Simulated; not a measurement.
# Ba2O6MnW, PBE: a self-consistent calculation at fixed positions

Program: an electronic-structure code (development build), plane waves with its own PAW datasets. The cell is disordered. It was generated, and needn't be a real material.

## Input

Lengths are in Å, energies in eV and positions fractional. Keys for the starting density, mixing and convergence are left out.

```yaml
crystal:
  lattice:
    - [4.816217, -0.145294, 0.111431]
    - [0.077483, 5.538988, 0.240137]
    - [1.310637, 0.284885, 5.921664]
  atoms:
    - { symbol: Ba, position: [0.649765, 0.114715, 0.87982] }
    - { symbol: Ba, position: [0.753146, 0.586032, 0.156765] }
    - { symbol: O, position: [0.092449, 0.807578, 0.351381] }
    - { symbol: O, position: [0.315352, 0.119796, 0.588793] }
    - { symbol: O, position: [0.014131, 0.042607, 0.506067] }
    - { symbol: O, position: [0.744244, 0.638776, 0.578596] }
    - { symbol: O, position: [0.3737, 0.166687, 0.296454] }
    - { symbol: O, position: [0.640174, 0.25223, 0.478439] }
    - { symbol: Mn, position: [0.118112, 0.427246, 0.47306] }
    - { symbol: W, position: [0.278636, 0.725888, 0.733985] }
kpoints:
  mp_grid: { grid: [4, 3, 3], shift: [0.5, 0.5, 0.0] }
magnetization:
  spin_polarized: false
scf:
  occupations: { method: fermi_dirac }
  lower_state_search: "off"
hamiltonian:
  pseudopotentials: { kind: paw }
  xc: pbe
basis:
  ecutwfc: 420
```

## Result

- Free energy: -29566.9791 eV per cell, -2956.6979 eV per atom (its zero depends on the PAW datasets)
- Energy extrapolated to zero smearing: -29566.7820 eV per cell
- Valence electrons: 85
- k-points at the start of the run: 18
- Spin: not polarised

Electrons near each atom are the smooth valence density's integral over a sphere (radii in Å: Ba 1.40, O 0.95, Mn 1.40, W 1.40). The spheres may overlap, only waves up to 11 Å⁻¹ are summed, and the values aren't ionic charges.

| Atom | Electrons |
|---|---|
| Ba 1 | 7.50 |
| Ba 2 | 7.50 |
| O 3 | 5.45 |
| O 4 | 5.56 |
| O 5 | 5.49 |
| O 6 | 5.47 |
| O 7 | 5.51 |
| O 8 | 5.52 |
| Mn 9 | 14.55 |
| W 10 | 12.07 |

Long-wave Fourier components of the smooth valence density, as the integral over the cell of the density times exp(-iG·r), in electrons:

| h k l | d, Å | Re | Im |
|---|---|---|---|
| 0 0 1 | 5.870 | -30.6 | 3.35 |
| 0 1 0 | 5.517 | -4.14 | -1.72 |
| 1 0 0 | 4.679 | 4.19 | -10.3 |
| 0 1 1 | 4.234 | -2.16 | 11.4 |
| 1 0 1 | 4.179 | -7.98 | 7.68 |
| 0 1 -1 | 3.836 | 10.9 | 4.22 |
| 1 -1 0 | 3.638 | -8.09 | -8.63 |
| 1 1 0 | 3.503 | -4.66 | 3.97 |
| 1 1 1 | 3.390 | 7.60 | 8.15 |
| 1 0 -1 | 3.295 | -13.7 | 15.9 |
| 1 -1 1 | 3.275 | -11.5 | -7.87 |
| 1 -1 -1 | 2.937 | 6.15 | 7.44 |
| 0 0 2 | 2.935 | 9.15 | 1.99 |
| 1 0 2 | 2.807 | 14.2 | 9.02 |

This state isn't known to be the ground state. Spin polarisation was switched off, and a magnetic state may lie much lower.
